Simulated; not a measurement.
# Li4Mn2Si2In8, a composed functional: a self-consistent calculation at fixed positions

Program: an electronic-structure code (development build), plane waves with its own PAW datasets. The cell is a known structure type with other elements put in, at an estimated volume. It was generated, and needn't be a real material.

## Input

Lengths are in Å, energies in eV and positions fractional. Keys for the starting density, mixing and convergence are left out.

```yaml
crystal:
  lattice:
    - [7.816452, 0.0, 0.0]
    - [0.0, 6.645712, 0.0]
    - [0.0, 0.0, 6.151465]
  atoms:
    - { symbol: Li, position: [0.7503, 0.8312, 0.995] }
    - { symbol: Li, position: [0.7497, 0.1688, 0.495] }
    - { symbol: Li, position: [0.2497, 0.8312, 0.995] }
    - { symbol: Li, position: [0.2503, 0.1688, 0.495] }
    - { symbol: Mn, position: [0.5, 0.33172, 0.9968] }
    - { symbol: Mn, position: [0.0, 0.66828, 0.4968] }
    - { symbol: Si, position: [0.0, 0.3209, 0.9851] }
    - { symbol: Si, position: [0.5, 0.6791, 0.4851] }
    - { symbol: In, position: [0.5, 0.6868, 0.1569] }
    - { symbol: In, position: [0.0, 0.3132, 0.6569] }
    - { symbol: In, position: [0.5, 0.3867, 0.5804] }
    - { symbol: In, position: [0.0, 0.6133, 0.0804] }
    - { symbol: In, position: [0.7887, 0.1799, 0.0979] }
    - { symbol: In, position: [0.7113, 0.8201, 0.5979] }
    - { symbol: In, position: [0.2113, 0.1799, 0.0979] }
    - { symbol: In, position: [0.2887, 0.8201, 0.5979] }
kpoints:
  mp_grid: { grid: [3, 3, 3], shift: [0.0, 0.5, 0.5] }
magnetization:
  spin_polarized: false
scf:
  occupations: { method: fermi_dirac, width: 0.0232 }
  lower_state_search: "off"
hamiltonian:
  pseudopotentials: { kind: paw }
  xc: { exchange: { rpw86: 0.2, slater: 0.8 }, correlation: pbesol }
basis:
  ecutwfc: 420
```

## Result

- Free energy: -53348.4805 eV per cell, -3334.2800 eV per atom (its zero depends on the PAW datasets)
- Energy extrapolated to zero smearing: -53348.4676 eV per cell
- Valence electrons: 154
- k-points at the start of the run: 8
- Spin: not polarised

Electrons near each atom are the smooth valence density's integral over a sphere (radii in Å: Li 1.40, Mn 1.40, Si 1.40, In 1.40). The spheres may overlap, only waves up to 11 Å⁻¹ are summed, and the values aren't ionic charges.

| Atom | Electrons |
|---|---|
| Li 1 | 3.09 |
| Li 2 | 3.09 |
| Li 3 | 3.09 |
| Li 4 | 3.09 |
| Mn 5 | 14.35 |
| Mn 6 | 14.35 |
| Si 7 | 5.63 |
| Si 8 | 5.63 |
| In 9 | 11.97 |
| In 10 | 11.97 |
| In 11 | 11.91 |
| In 12 | 11.91 |
| In 13 | 11.95 |
| In 14 | 11.95 |
| In 15 | 11.95 |
| In 16 | 11.95 |

Long-wave Fourier components of the smooth valence density, as its integral over the cell times exp(-iG·r), in electrons:

| h k l | d, Å | Re | Im |
|---|---|---|---|
| 0 1 0 | 6.646 | -17.8 | 0.00 |
| 1 1 0 | 5.063 | 0.00 | 3.28 |
| 1 -1 0 | 5.063 | 0.00 | -3.28 |
| 1 0 1 | 4.834 | -6.07 | 1.44 |
| 1 0 -1 | 4.834 | -6.07 | -1.44 |
| 0 1 1 | 4.514 | 1.40 | -26.1 |
| 0 1 -1 | 4.514 | -1.40 | -26.1 |
| 1 1 1 | 3.909 | 4.87 | -1.28 |
| 1 1 -1 | 3.909 | 4.87 | 1.28 |
| 1 -1 1 | 3.909 | 4.87 | -1.28 |
| 1 -1 -1 | 3.909 | 4.87 | 1.28 |
| 2 0 0 | 3.908 | 23.7 | 0.00 |
| 2 1 0 | 3.369 | -47.3 | 0.00 |
| 2 -1 0 | 3.369 | -47.3 | 0.00 |

This state isn't known to be the ground state.
